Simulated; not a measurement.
# Au2O6Al2, B3LYP: a self-consistent calculation at fixed positions

Program: an electronic-structure code (development build), plane waves with its own PAW datasets. The cell is a known structure type with other elements put in, then strained and with its atoms displaced. It was generated, and needn't be a real material.

## Input

Lengths are in Å, energies in eV and positions fractional. Keys for the starting density, mixing and convergence are left out.

```yaml
crystal:
  lattice:
    - [2.607389, 4.443605, -0.065681]
    - [-2.564075, 4.418598, -0.118952]
    - [0.029805, -3.0426, 4.305941]
  atoms:
    - { symbol: Au, position: [0.993869, 0.023966, 0.013605] }
    - { symbol: Au, position: [0.496583, 0.50705, 0.502844] }
    - { symbol: O, position: [0.492613, 0.431382, 0.853946] }
    - { symbol: O, position: [0.958535, 0.490503, 0.85603] }
    - { symbol: O, position: [0.464353, 0.915483, 0.87414] }
    - { symbol: O, position: [0.435867, 0.914463, 0.343142] }
    - { symbol: O, position: [0.917151, 0.97966, 0.388265] }
    - { symbol: O, position: [0.019496, 0.445102, 0.382769] }
    - { symbol: Al, position: [0.229509, 0.198119, 0.63079] }
    - { symbol: Al, position: [0.725793, 0.712225, 0.171983] }
kpoints:
  mp_grid: { grid: [3, 3, 3], shift: [0, 0, 0] }
magnetization:
  spin_polarized: false
scf:
  occupations: { method: fermi_dirac }
hamiltonian:
  pseudopotentials: { kind: paw }
  xc: b3lyp
basis:
  ecutwfc: 420
```

## Result

The hybrid ran on the mesh above. Its free energy and density were then corrected to a 4×4×4 mesh, by adding the change that a BLYP run showed between the two meshes.

- Free energy: -30819.3964 eV per cell, -3081.9396 eV per atom (its zero depends on the PAW datasets)
- Valence electrons: 80
- k-points at the start of the run: 14
- Spin: not polarised

Electrons near each atom are the smooth valence density's integral over a sphere (radii in Å: Au 1.40, O 0.95, Al 1.40). The spheres may overlap, only waves up to 11 Å⁻¹ are summed, and the values aren't ionic charges.

| Atom | Electrons |
|---|---|
| Au 1 | 17.82 |
| Au 2 | 17.89 |
| O 3 | 5.84 |
| O 4 | 5.72 |
| O 5 | 5.76 |
| O 6 | 5.87 |
| O 7 | 5.87 |
| O 8 | 5.84 |
| Al 9 | 4.51 |
| Al 10 | 5.28 |

Long-wave Fourier components of the smooth valence density, as its integral over the cell times exp(-iG·r), in electrons:

| h k l | d, Å | Re | Im |
|---|---|---|---|
| 0 0 1 | 4.241 | -0.98 | -0.47 |
| 1 1 -1 | 4.237 | -0.11 | -2.05 |
| 1 0 0 | 4.226 | -0.29 | 0.15 |
| 0 1 0 | 4.146 | -0.67 | 0.23 |
| 0 1 -1 | 3.712 | 18.1 | 7.21 |
| 1 0 -1 | 3.671 | 17.7 | 8.41 |
| 1 1 0 | 3.565 | 17.2 | -7.15 |
| 1 1 -2 | 2.636 | 18.2 | 8.04 |
| 1 0 1 | 2.591 | 13.8 | -5.39 |
| 1 -1 0 | 2.585 | 12.6 | 5.41 |
| 2 1 -1 | 2.575 | 12.4 | -1.84 |
| 1 2 -1 | 2.552 | 11.5 | -3.95 |
| 0 1 1 | 2.540 | 16.8 | -9.38 |
| 0 1 -2 | 2.247 | 1.84 | 0.40 |

This state isn't known to be the ground state.
